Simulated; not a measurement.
# LaBAl2Ru2, a composed functional: a self-consistent calculation at fixed positions

Program: an electronic-structure code (development build), plane waves with its own PAW datasets. The cell is strained, with displaced atoms. It was generated, and needn't be a real material.

## Input

Lengths are in Å, energies in eV and positions fractional. Keys for the starting density, mixing and convergence are left out.

```yaml
crystal:
  lattice:
    - [4.122787, -0.022656, -0.036707]
    - [-0.022656, 4.132458, -0.037836]
    - [-0.049356, -0.050873, 6.064145]
  atoms:
    - { symbol: La, position: [0.995376, 0.992621, 0.522115] }
    - { symbol: B, position: [0.021366, 0.075088, 0.964619] }
    - { symbol: Al, position: [0.531639, 0.492109, 0.236281] }
    - { symbol: Al, position: [0.469629, 0.47771, 0.724387] }
    - { symbol: Ru, position: [0.050834, 0.513151, 0.98458] }
    - { symbol: Ru, position: [0.546146, 0.999722, 0.970195] }
kpoints:
  mp_grid: { grid: [3, 3, 2], shift: [0, 0, 0] }
magnetization:
  spin_polarized: false
scf:
  occupations: { method: gaussian, width: 0.1489 }
hamiltonian:
  pseudopotentials: { kind: paw }
  xc: { preset: r2scan0, exx: 0.378 }
basis:
  ecutwfc: 500
```

## Result

The hybrid ran on the mesh above. Its free energy and density were then corrected to a 5×4×3 mesh, by adding the change that an r2SCAN run showed between the two meshes.

- Free energy: -19281.5599 eV per cell, -3213.5933 eV per atom (its zero depends on the PAW datasets)
- Valence electrons: 52
- k-points at the start of the run: 10
- Spin: not polarised

Electrons near each atom are the smooth valence density's integral over a sphere (radii in Å: La 1.40, B 1.15, Al 1.40, Ru 1.40). The spheres may overlap, only waves up to 11 Å⁻¹ are summed, and the values aren't ionic charges.

| Atom | Electrons |
|---|---|
| La 1 | 8.15 |
| B 2 | 3.47 |
| Al 3 | 2.21 |
| Al 4 | 2.42 |
| Ru 5 | 15.70 |
| Ru 6 | 15.55 |

Long-wave Fourier components of the smooth valence density, as its integral over the cell times exp(-iG·r), in electrons:

| h k l | d, Å | Re | Im |
|---|---|---|---|
| 0 0 1 | 6.063 | 22.0 | 5.70 |
| 0 1 0 | 4.132 | 5.35 | 0.13 |
| 1 0 0 | 4.122 | 5.42 | -0.43 |
| 0 1 -1 | 3.443 | -3.59 | -2.07 |
| 1 0 -1 | 3.436 | -3.24 | -0.74 |
| 0 1 1 | 3.386 | -3.27 | 1.90 |
| 1 0 1 | 3.382 | -3.00 | -0.58 |
| 0 0 2 | 3.031 | 22.6 | 4.66 |
| 1 -1 0 | 2.935 | -12.5 | 5.37 |
| 1 1 0 | 2.902 | -12.1 | 6.02 |
| 1 1 -1 | 2.643 | -17.1 | 6.52 |
| 1 -1 1 | 2.642 | -19.1 | 3.19 |
| 1 -1 -1 | 2.641 | -17.4 | 6.58 |
| 1 1 1 | 2.593 | -18.3 | 3.08 |

This state isn't known to be the ground state.
